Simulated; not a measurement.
# SnPtAl, r2SCAN: a self-consistent calculation at fixed positions

Program: an electronic-structure code (development build), plane waves with its own PAW datasets. The cell is a known structure type with other elements put in, then strained and with its atoms displaced. It was generated, and needn't be a real material.

## Input

Lengths are in Å, energies in eV and positions fractional. Keys for the starting density, mixing and convergence are left out.

```yaml
crystal:
  lattice:
    - [-0.006025, 3.090322, 3.091511]
    - [3.093724, -0.007071, 3.092557]
    - [3.095264, 3.092908, -0.008611]
  atoms:
    - { symbol: Sn, position: [0.088154, 0.977345, 0.988858] }
    - { symbol: Pt, position: [0.263822, 0.288862, 0.181625] }
    - { symbol: Al, position: [0.52292, 0.456442, 0.463546] }
kpoints:
  mp_grid: { grid: [5, 5, 5], shift: [0.5, 0.5, 0.5] }
magnetization:
  spin_polarized: false
scf:
  occupations: { method: fermi_dirac, width: 0.0642 }
  lower_state_search: "off"
hamiltonian:
  pseudopotentials: { kind: paw }
  xc: r2scan
basis:
  ecutwfc: 500
```

## Result

- Free energy: -19117.1958 eV per cell, -6372.3986 eV per atom (its zero depends on the PAW datasets)
- Energy extrapolated to zero smearing: -19117.1921 eV per cell
- Valence electrons: 35
- k-points at the start of the run: 63
- Spin: not polarised

Electrons near each atom are the smooth valence density's integral over a sphere (radii in Å: Sn 1.40, Pt 1.40, Al 1.40). The spheres may overlap, only waves up to 11 Å⁻¹ are summed, and the values aren't ionic charges.

| Atom | Electrons |
|---|---|
| Sn 1 | 12.52 |
| Pt 2 | 17.36 |
| Al 3 | 2.12 |

Long-wave Fourier components of the smooth valence density, as its integral over the cell times exp(-iG·r), in electrons:

| h k l | d, Å | Re | Im |
|---|---|---|---|
| 0 0 1 | 3.580 | 13.7 | -11.0 |
| 0 1 0 | 3.578 | 5.30 | -11.1 |
| 1 0 0 | 3.576 | 6.00 | -17.3 |
| 1 1 1 | 3.567 | 6.73 | 9.07 |
| 0 1 1 | 3.098 | -2.40 | -0.04 |
| 1 1 0 | 3.096 | -2.42 | 0.40 |
| 1 0 1 | 3.095 | -2.62 | -7.62 |
| 1 0 -1 | 2.192 | 11.1 | -7.05 |
| 0 1 -1 | 2.192 | 11.5 | -4.15 |
| 1 -1 0 | 2.191 | 11.7 | -2.61 |
| 1 1 2 | 2.188 | 11.8 | 2.07 |
| 1 2 1 | 2.187 | 12.8 | -2.23 |
| 2 1 1 | 2.186 | 10.8 | -4.47 |
| 1 1 -1 | 1.870 | 0.57 | -6.19 |

This state isn't known to be the ground state.
